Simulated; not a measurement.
# Li2CuO2, a composed functional: a self-consistent calculation at fixed positions

Program: an electronic-structure code (development build), plane waves with its own PAW datasets. The cell matches entry 1006073 of the Crystallography Open Database, at 1.045 times its volume per atom.

## Input

Lengths are in Å, energies in eV and positions fractional. Keys for the starting density, mixing and convergence are left out.

```yaml
crystal:
  lattice:
    - [-1.85792661, 1.45262022, 4.76597814]
    - [1.85792661, -1.45262022, 4.76597814]
    - [1.85792661, 1.45262022, -4.76597814]
  atoms:
    - { symbol: Li, position: [0.2869, 0.7869, 0.5] }
    - { symbol: Li, position: [0.7131, 0.2131, 0.5] }
    - { symbol: Cu, position: [0.0, 0.5, 0.5], spin: 1.0 }
    - { symbol: O, position: [0.3578, 0.3578, 0.0] }
    - { symbol: O, position: [0.6422, 0.6422, 0.0] }
kpoints:
  mp_grid: { grid: [6, 5, 8], shift: [0, 0, 0] }
magnetization:
  spin_polarized: true
scf:
  occupations: { method: fermi_dirac }
hamiltonian:
  pseudopotentials: { kind: paw }
  xc:
    exchange: pbe
    correlation: pbe
    exx: { coeff: 0.102, omega: 0.286 }
basis:
  ecutwfc: 420
```

## Result

- Free energy: -8170.9038 eV per cell, -1634.1808 eV per atom (its zero depends on the PAW datasets)
- Energy extrapolated to zero smearing: -8170.9037 eV per cell
- Valence electrons: 37
- k-points at the start of the run: 122
- Spin: collinear
- Total spin moment of the cell: about 1.0 μB

Electrons near each atom are the smooth valence density's integral over a sphere (radii in Å: Li 1.40, Cu 1.40, O 0.95). The spheres may overlap, only waves up to 11 Å⁻¹ are summed, and the values aren't ionic charges. The spin moments are the program's own, from other spheres that don't overlap.

| Atom | Electrons | Spin moment, μB |
|---|---|---|
| Li 1 | 3.67 | 0.00 |
| Li 2 | 3.67 | 0.00 |
| Cu 3 | 18.88 | 0.63 |
| O 4 | 5.70 | 0.18 |
| O 5 | 5.70 | 0.18 |

Long-wave Fourier components of the smooth valence density, as its integral over the cell times exp(-iG·r), in electrons:

| h k l | d, Å | Re | Im |
|---|---|---|---|
| 1 1 -1 | 4.766 | 10.2 | 0.00 |
| 0 1 0 | 3.462 | -20.6 | 0.00 |
| 1 0 -1 | 3.462 | -20.6 | 0.00 |
| 0 1 -1 | 2.779 | 7.71 | 0.00 |
| 1 0 0 | 2.779 | 7.71 | 0.00 |
| 1 2 -1 | 2.415 | -8.23 | 0.00 |
| 2 1 -2 | 2.415 | -8.23 | 0.00 |
| 2 2 -2 | 2.383 | 8.10 | 0.00 |
| 0 0 1 | 2.289 | -8.65 | 0.00 |
| 1 -1 0 | 2.289 | -8.65 | 0.00 |
| 1 2 -2 | 2.144 | 20.0 | 0.00 |
| 2 1 -1 | 2.144 | 20.0 | 0.00 |
| 2 0 -1 | 2.063 | -10.3 | 0.00 |
| 0 2 -1 | 2.063 | -10.3 | 0.00 |

This state isn't known to be the ground state.
